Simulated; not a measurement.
# Ni4Er2, PBE: a self-consistent calculation at fixed positions

Program: an electronic-structure code (development build), plane waves with its own PAW datasets. The cell is a known structure type with other elements put in, then strained and with its atoms displaced. It was generated, and needn't be a real material.

## Input

Lengths are in Å, energies in eV and positions fractional. Keys for the starting density, mixing and convergence are left out.

```yaml
crystal:
  lattice:
    - [0.093431, 3.567999, 3.536802]
    - [3.789699, -0.016976, 3.647209]
    - [3.75986, 3.648568, 0.012862]
  atoms:
    - { symbol: Ni, position: [0.625183, 0.624577, 0.633475] }
    - { symbol: Ni, position: [0.106142, 0.643425, 0.628637] }
    - { symbol: Ni, position: [0.618672, 0.620002, 0.132329] }
    - { symbol: Ni, position: [0.623659, 0.130243, 0.619451] }
    - { symbol: Er, position: [0.004027, 4.1e-05, 0.993942] }
    - { symbol: Er, position: [0.263347, 0.239219, 0.252378] }
kpoints:
  mp_grid: { grid: [5, 4, 4], shift: [0.5, 0.0, 0.0] }
magnetization:
  spin_polarized: false
scf:
  occupations: { method: fermi_dirac }
  lower_state_search: "off"
hamiltonian:
  pseudopotentials: { kind: paw }
  xc: pbe
basis:
  ecutwfc: 420
```

## Result

- Free energy: -47533.1842 eV per cell, -7922.1974 eV per atom (its zero depends on the PAW datasets)
- Energy extrapolated to zero smearing: -47532.5465 eV per cell
- Valence electrons: 116
- k-points at the start of the run: 42
- Spin: not polarised

Electrons near each atom are the smooth valence density's integral over a sphere (radii in Å: Ni 1.38, Er 1.40). The spheres may overlap, only waves up to 11 Å⁻¹ are summed, and the values aren't ionic charges.

| Atom | Electrons |
|---|---|
| Ni 1 | 17.63 |
| Ni 2 | 17.64 |
| Ni 3 | 17.63 |
| Ni 4 | 17.62 |
| Er 5 | 20.13 |
| Er 6 | 20.12 |

Long-wave Fourier components of the smooth valence density, as its integral over the cell times exp(-iG·r), in electrons:

| h k l | d, Å | Re | Im |
|---|---|---|---|
| 0 1 0 | 4.266 | -2.74 | 5.04 |
| 1 1 1 | 4.236 | -3.27 | -5.08 |
| 0 0 1 | 4.220 | -4.86 | 5.15 |
| 1 0 0 | 4.096 | -5.33 | 5.05 |
| 0 1 1 | 3.726 | -2.62 | -0.09 |
| 1 0 1 | 3.615 | -1.40 | 1.78 |
| 1 1 0 | 3.583 | 1.40 | -0.12 |
| 1 2 1 | 2.628 | 26.3 | 0.55 |
| 1 1 2 | 2.618 | 26.4 | 1.68 |
| 0 1 -1 | 2.581 | 26.0 | -0.01 |
| 1 -1 0 | 2.572 | 26.2 | -5.66 |
| 1 0 -1 | 2.540 | 25.8 | -4.20 |
| 2 1 1 | 2.511 | 25.5 | -1.15 |
| 1 2 2 | 2.259 | 28.8 | -26.7 |

This state isn't known to be the ground state.
